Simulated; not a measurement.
# WSr2O6Co, revPBE with spin-orbit coupling: a self-consistent calculation at fixed positions

Program: an electronic-structure code (development build), plane waves with its own PAW datasets. The cell is strained, with displaced atoms. It was generated, and needn't be a real material.

## Input

Lengths are in Å, energies in eV and positions fractional. Keys for the starting density, mixing and convergence are left out.

```yaml
crystal:
  lattice:
    - [-0.025911, 3.89497, 3.968842]
    - [3.94197, -0.087868, 4.030799]
    - [3.747264, 3.762222, 0.106837]
  atoms:
    - { symbol: W, position: [0.023651, 0.035212, 0.984712] }
    - { symbol: Sr, position: [0.239907, 0.263093, 0.259072] }
    - { symbol: Sr, position: [0.757896, 0.765459, 0.736071] }
    - { symbol: O, position: [0.772048, 0.250179, 0.232114] }
    - { symbol: O, position: [0.286062, 0.732804, 0.267669] }
    - { symbol: O, position: [0.239078, 0.776099, 0.725056] }
    - { symbol: O, position: [0.727803, 0.253728, 0.789171] }
    - { symbol: O, position: [0.264707, 0.281987, 0.705009] }
    - { symbol: O, position: [0.746447, 0.707107, 0.293842] }
    - { symbol: Co, position: [0.514022, 0.531269, 0.515194] }
kpoints:
  mp_grid: { grid: [4, 4, 4], shift: [0.0, 0.5, 0.5] }
magnetization:
  noncollinear: true
  spin_orbit: true
scf:
  occupations: { method: fermi_dirac, width: 0.0154 }
hamiltonian:
  pseudopotentials: { kind: paw_fr }
  xc: revpbe
basis:
  ecutwfc: 420
```

## Result

- Free energy: -26064.1350 eV per cell, -2606.4135 eV per atom (its zero depends on the PAW datasets)
- Energy extrapolated to zero smearing: -26064.1312 eV per cell
- Valence electrons: 87
- k-points at the start of the run: 32
- Spin: spinor wavefunctions, with every site's spin moment under 0.01 μB

Electrons near each atom are the smooth valence density's integral over a sphere (radii in Å: W 1.40, Sr 1.40, O 0.95, Co 1.39). The spheres may overlap, only waves up to 11 Å⁻¹ are summed, and the values aren't ionic charges.

| Atom | Electrons |
|---|---|
| W 1 | 13.28 |
| Sr 2 | 8.11 |
| Sr 3 | 8.09 |
| O 4 | 5.83 |
| O 5 | 5.70 |
| O 6 | 5.78 |
| O 7 | 5.77 |
| O 8 | 5.75 |
| O 9 | 5.84 |
| Co 10 | 18.71 |

Long-wave Fourier components of the smooth valence density, as its integral over the cell times exp(-iG·r), in electrons:

| h k l | d, Å | Re | Im |
|---|---|---|---|
| 0 1 0 | 4.626 | -6.66 | 0.51 |
| 1 0 0 | 4.530 | -5.23 | -0.13 |
| 1 1 1 | 4.485 | -4.87 | 2.82 |
| 0 0 1 | 4.325 | -7.97 | 2.08 |
| 1 1 0 | 3.943 | 20.3 | -7.45 |
| 1 0 1 | 3.868 | 20.7 | -0.36 |
| 0 1 1 | 3.850 | 20.4 | -5.74 |
| 1 2 1 | 2.817 | 16.0 | -12.1 |
| 1 -1 0 | 2.811 | 18.9 | 2.36 |
| 2 1 1 | 2.780 | 16.9 | -6.70 |
| 0 1 -1 | 2.743 | 18.7 | -8.05 |
| 1 0 -1 | 2.696 | 17.8 | 1.29 |
| 1 1 2 | 2.654 | 16.4 | -5.18 |
| 1 2 0 | 2.402 | -1.08 | 2.11 |

A later search on this cell and these settings reached a state 12 meV per atom lower, so the state above isn't the ground state.
